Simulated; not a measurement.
# VF6RbCsTl, HSE06: a self-consistent calculation at fixed positions

Program: an electronic-structure code (development build), plane waves with its own PAW datasets. The cell is a crystal's, with a point defect. It was generated, and needn't be a real material.

## Input

Lengths are in Å, energies in eV and positions fractional. Keys for the starting density, mixing and convergence are left out.

```yaml
crystal:
  lattice:
    - [0.07853, 4.615516, 4.41812]
    - [4.71192, 0.004416, 4.492233]
    - [4.474669, 4.45238, 0.241667]
  atoms:
    - { symbol: V, position: [0.991613, 0.998431, 0.006928] }
    - { symbol: F, position: [0.775014, 0.230115, 0.211476] }
    - { symbol: F, position: [0.199761, 0.776422, 0.223466] }
    - { symbol: F, position: [0.20609, 0.793344, 0.792391] }
    - { symbol: F, position: [0.790757, 0.199493, 0.800056] }
    - { symbol: F, position: [0.217171, 0.194046, 0.805299] }
    - { symbol: F, position: [0.779503, 0.79413, 0.214664] }
    - { symbol: Rb, position: [0.251887, 0.243763, 0.251972] }
    - { symbol: Cs, position: [0.740587, 0.757758, 0.737528] }
    - { symbol: Tl, position: [0.504636, 0.506075, 0.491477] }
kpoints:
  mp_grid: { grid: [2, 2, 3], shift: [0, 0, 0] }
magnetization:
  spin_polarized: false
scf:
  occupations: { method: fermi_dirac }
hamiltonian:
  pseudopotentials: { kind: paw }
  xc: hse06
basis:
  ecutwfc: 420
```

## Result

The hybrid ran on the mesh above. Its free energy and density were then corrected to a 4×4×4 mesh, by adding the change that a PBE run showed between the two meshes.

- Free energy: -28162.1842 eV per cell, -2816.2184 eV per atom (its zero depends on the PAW datasets)
- Valence electrons: 86
- k-points at the start of the run: 8
- Spin: not polarised

Electrons near each atom are the smooth valence density's integral over a sphere (radii in Å: V 1.40, F 0.96, Rb 1.40, Cs 1.40, Tl 1.40). The spheres may overlap, only waves up to 11 Å⁻¹ are summed, and the values aren't ionic charges.

| Atom | Electrons |
|---|---|
| V 1 | 13.64 |
| F 2 | 6.76 |
| F 3 | 6.77 |
| F 4 | 6.77 |
| F 5 | 6.79 |
| F 6 | 6.79 |
| F 7 | 6.81 |
| Rb 8 | 7.44 |
| Cs 9 | 6.71 |
| Tl 10 | 11.20 |

Long-wave Fourier components of the smooth valence density, as its integral over the cell times exp(-iG·r), in electrons:

| h k l | d, Å | Re | Im |
|---|---|---|---|
| 1 1 1 | 5.290 | 10.7 | 0.92 |
| 0 1 0 | 5.273 | 10.9 | 0.10 |
| 1 0 0 | 5.157 | 9.18 | 0.51 |
| 0 0 1 | 4.913 | 10.0 | -2.13 |
| 0 1 1 | 4.543 | 22.3 | 0.15 |
| 1 0 1 | 4.527 | 22.8 | 0.15 |
| 1 1 0 | 4.324 | 22.7 | 0.43 |
| 1 -1 0 | 3.268 | 15.2 | -0.68 |
| 1 2 1 | 3.251 | 15.5 | 2.32 |
| 2 1 1 | 3.191 | 15.3 | 0.64 |
| 1 1 2 | 3.149 | 14.7 | 0.54 |
| 0 1 -1 | 3.067 | 14.9 | -3.47 |
| 1 0 -1 | 3.025 | 13.8 | -0.10 |
| 0 2 1 | 2.802 | 0.77 | 2.47 |

This state isn't known to be the ground state.
